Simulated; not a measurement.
# Ho2N2, a composed functional: a self-consistent calculation at fixed positions

Program: an electronic-structure code (development build), plane waves with its own PAW datasets. The cell is a known structure type with other elements put in, at an estimated volume. It was generated, and needn't be a real material.

## Input

Lengths are in Å, energies in eV and positions fractional. Keys for the starting density, mixing and convergence are left out.

```yaml
crystal:
  lattice:
    - [0.0, 2.440221, 2.440221]
    - [2.440221, 0.0, 2.440221]
    - [4.880442, 4.880442, 0.0]
  atoms:
    - { symbol: Ho, position: [0.0, 0.0, 0.0], spin: -4.0 }
    - { symbol: Ho, position: [0.0, 0.0, 0.5], spin: 4.0 }
    - { symbol: "N", position: [0.5, 0.5, 0.25] }
    - { symbol: "N", position: [0.5, 0.5, 0.75] }
kpoints:
  mp_grid: { grid: [6, 6, 3], shift: [0.0, 0.0, 0.0] }
magnetization:
  spin_polarized: true
scf:
  occupations: { method: fermi_dirac }
hamiltonian:
  pseudopotentials: { kind: paw }
  xc: { exchange: rpw86, correlation: lda }
basis:
  ecutwfc: 420
```

## Result

- Free energy: -23723.4885 eV per cell, -5930.8721 eV per atom (its zero depends on the PAW datasets)
- Energy extrapolated to zero smearing: -23723.4816 eV per cell
- Valence electrons: 52
- k-points at the start of the run: 56 (the crystal's symmetry wasn't imposed)
- Spin: collinear
- Total spin moment of the cell: about 0.0 μB

Electrons near each atom are the smooth valence density's integral over a sphere (radii in Å: Ho 1.40, N 1.02). The spheres may overlap, only waves up to 11 Å⁻¹ are summed, and the values aren't ionic charges. The spin moments are the program's own, from other spheres that don't overlap.

| Atom | Electrons | Spin moment, μB |
|---|---|---|
| Ho 1 | 18.98 | -3.80 |
| Ho 2 | 18.98 | 3.80 |
| N 3 | 4.91 | 0.00 |
| N 4 | 4.91 | 0.00 |

Long-wave Fourier components of the smooth valence density, as its integral over the cell times exp(-iG·r), in electrons:

| h k l | d, Å | Re | Im |
|---|---|---|---|
| 0 0 2 | 2.818 | 19.0 | 0.00 |
| 0 1 0 | 2.818 | 19.0 | 0.00 |
| 1 0 0 | 2.818 | 19.0 | 0.00 |
| 1 1 2 | 2.818 | 19.0 | 0.00 |
| 0 1 2 | 2.440 | 28.8 | 0.00 |
| 1 0 2 | 2.440 | 28.8 | 0.00 |
| 1 1 0 | 2.440 | 28.8 | 0.00 |
| 1 2 2 | 1.726 | 18.1 | 0.00 |
| 2 1 2 | 1.726 | 18.1 | 0.00 |
| 0 1 -2 | 1.726 | 18.1 | 0.00 |
| 1 0 -2 | 1.726 | 18.1 | 0.00 |
| 1 1 4 | 1.726 | 18.1 | 0.00 |
| 1 -1 0 | 1.726 | 18.1 | 0.00 |
| 0 1 4 | 1.472 | 9.54 | 0.00 |

This state isn't known to be the ground state. An open f shell has many self-consistent states, and a run often ends in a higher one.
